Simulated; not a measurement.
# Zn2Na2Ge2, revPBE: a self-consistent calculation at fixed positions

Program: an electronic-structure code (development build), plane waves with its own PAW datasets. The cell is disordered. It was generated, and needn't be a real material.

## Input

Lengths are in Å, energies in eV and positions fractional. Keys for the starting density, mixing and convergence are left out.

```yaml
crystal:
  lattice:
    - [3.875287, -0.475379, -0.387291]
    - [0.122003, 5.797649, 0.853022]
    - [0.316511, -0.562362, 5.697728]
  atoms:
    - { symbol: Zn, position: [0.435368, 0.896595, 0.766046] }
    - { symbol: Zn, position: [0.872795, 0.356474, 0.300102] }
    - { symbol: Na, position: [0.407056, 0.416904, 0.661203] }
    - { symbol: Na, position: [0.915537, 0.854655, 0.400146] }
    - { symbol: Ge, position: [0.977431, 0.106863, 0.957155] }
    - { symbol: Ge, position: [0.401473, 0.598544, 0.119118] }
kpoints:
  mp_grid: { grid: [5, 3, 3], shift: [0.5, 0.5, 0.0] }
magnetization:
  spin_polarized: false
scf:
  occupations: { method: fermi_dirac }
  lower_state_search: "off"
hamiltonian:
  pseudopotentials: { kind: paw }
  xc: revpbe
basis:
  ecutwfc: 420
```

## Result

- Free energy: -18219.2393 eV per cell, -3036.5399 eV per atom (its zero depends on the PAW datasets)
- Energy extrapolated to zero smearing: -18219.1900 eV per cell
- Valence electrons: 70
- k-points at the start of the run: 23
- Spin: not polarised

Electrons near each atom are the smooth valence density's integral over a sphere (radii in Å: Zn 1.40, Na 1.40, Ge 1.40). The spheres may overlap, only waves up to 11 Å⁻¹ are summed, and the values aren't ionic charges.

| Atom | Electrons |
|---|---|
| Zn 1 | 11.22 |
| Zn 2 | 11.21 |
| Na 3 | 8.34 |
| Na 4 | 8.36 |
| Ge 5 | 12.75 |
| Ge 6 | 12.76 |

Long-wave Fourier components of the smooth valence density, as its integral over the cell times exp(-iG·r), in electrons:

| h k l | d, Å | Re | Im |
|---|---|---|---|
| 0 1 0 | 5.817 | -0.56 | -0.08 |
| 0 0 1 | 5.725 | 8.07 | -2.58 |
| 0 1 1 | 4.177 | 3.95 | 12.2 |
| 0 1 -1 | 3.991 | 4.30 | -15.5 |
| 1 0 0 | 3.897 | 0.00 | -2.10 |
| 1 -1 0 | 3.420 | 6.25 | 18.2 |
| 1 0 -1 | 3.262 | -11.2 | 7.94 |
| 1 0 1 | 3.183 | 9.38 | -19.8 |
| 1 1 0 | 3.082 | 19.0 | -8.13 |
| 1 -1 -1 | 3.003 | 0.66 | 13.6 |
| 0 2 0 | 2.909 | 7.19 | 9.80 |
| 1 -1 1 | 2.874 | 3.09 | 16.2 |
| 0 0 2 | 2.863 | -6.83 | 2.33 |
| 1 1 1 | 2.717 | 10.7 | -17.8 |

This state isn't known to be the ground state.
